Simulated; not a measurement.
# NiInF6, PBE: a self-consistent calculation at fixed positions

Program: an electronic-structure code (development build), plane waves with its own PAW datasets. The cell is a known structure type with other elements put in, then strained and with its atoms displaced. It was generated, and needn't be a real material.

## Input

Lengths are in Å, energies in eV and positions fractional. Keys for the starting density, mixing and convergence are left out.

```yaml
crystal:
  lattice:
    - [2.630328, 4.569816, -0.004593]
    - [-2.637764, 4.574109, -0.006268]
    - [-2.633794, 1.520547, 4.698735]
  atoms:
    - { symbol: Ni, position: [0.522666, 0.989735, 0.517951] }
    - { symbol: In, position: [0.005026, 0.008553, 0.990304] }
    - { symbol: F, position: [0.442431, 0.544817, 0.259435] }
    - { symbol: F, position: [0.01458, 0.169275, 0.242666] }
    - { symbol: F, position: [0.818935, 0.750202, 0.238232] }
    - { symbol: F, position: [0.583908, 0.440727, 0.750305] }
    - { symbol: F, position: [0.991266, 0.813195, 0.749347] }
    - { symbol: F, position: [0.1738, 0.224008, 0.763215] }
kpoints:
  mp_grid: { grid: [4, 5, 4], shift: [0.5, 0.0, 0.5] }
magnetization:
  spin_polarized: false
scf:
  occupations: { method: gaussian, width: 0.0445 }
  lower_state_search: "off"
hamiltonian:
  pseudopotentials: { kind: paw }
  xc: pbe
basis:
  ecutwfc: 420
```

## Result

- Free energy: -16281.0287 eV per cell, -2035.1286 eV per atom (its zero depends on the PAW datasets)
- Energy extrapolated to zero smearing: -16281.0167 eV per cell
- Valence electrons: 73
- k-points at the start of the run: 40
- Spin: not polarised

Electrons near each atom are the smooth valence density's integral over a sphere (radii in Å: Ni 1.38, In 1.40, F 0.96). The spheres may overlap, only waves up to 11 Å⁻¹ are summed, and the values aren't ionic charges.

| Atom | Electrons |
|---|---|
| Ni 1 | 16.45 |
| In 2 | 12.23 |
| F 3 | 6.58 |
| F 4 | 6.63 |
| F 5 | 6.58 |
| F 6 | 6.63 |
| F 7 | 6.60 |
| F 8 | 6.72 |

Long-wave Fourier components of the smooth valence density, as its integral over the cell times exp(-iG·r), in electrons:

| h k l | d, Å | Re | Im |
|---|---|---|---|
| 0 0 1 | 4.701 | -4.65 | 2.35 |
| 1 1 0 | 4.352 | 0.73 | -1.04 |
| 0 1 1 | 4.343 | 0.11 | 0.91 |
| 1 0 0 | 4.339 | 1.25 | 2.68 |
| 0 1 0 | 3.837 | 18.2 | 0.29 |
| 1 1 1 | 3.832 | 18.4 | -3.24 |
| 1 0 -1 | 3.831 | 19.6 | -1.86 |
| 1 1 -1 | 2.795 | 22.1 | -1.09 |
| 1 0 1 | 2.789 | 24.5 | -2.42 |
| 0 1 2 | 2.789 | 25.3 | -2.18 |
| 1 2 1 | 2.640 | 5.52 | -4.62 |
| 2 1 0 | 2.636 | 5.12 | -3.51 |
| 1 -1 -1 | 2.634 | 7.89 | -0.18 |
| 0 1 -1 | 2.402 | -9.18 | -3.57 |

This state isn't known to be the ground state.
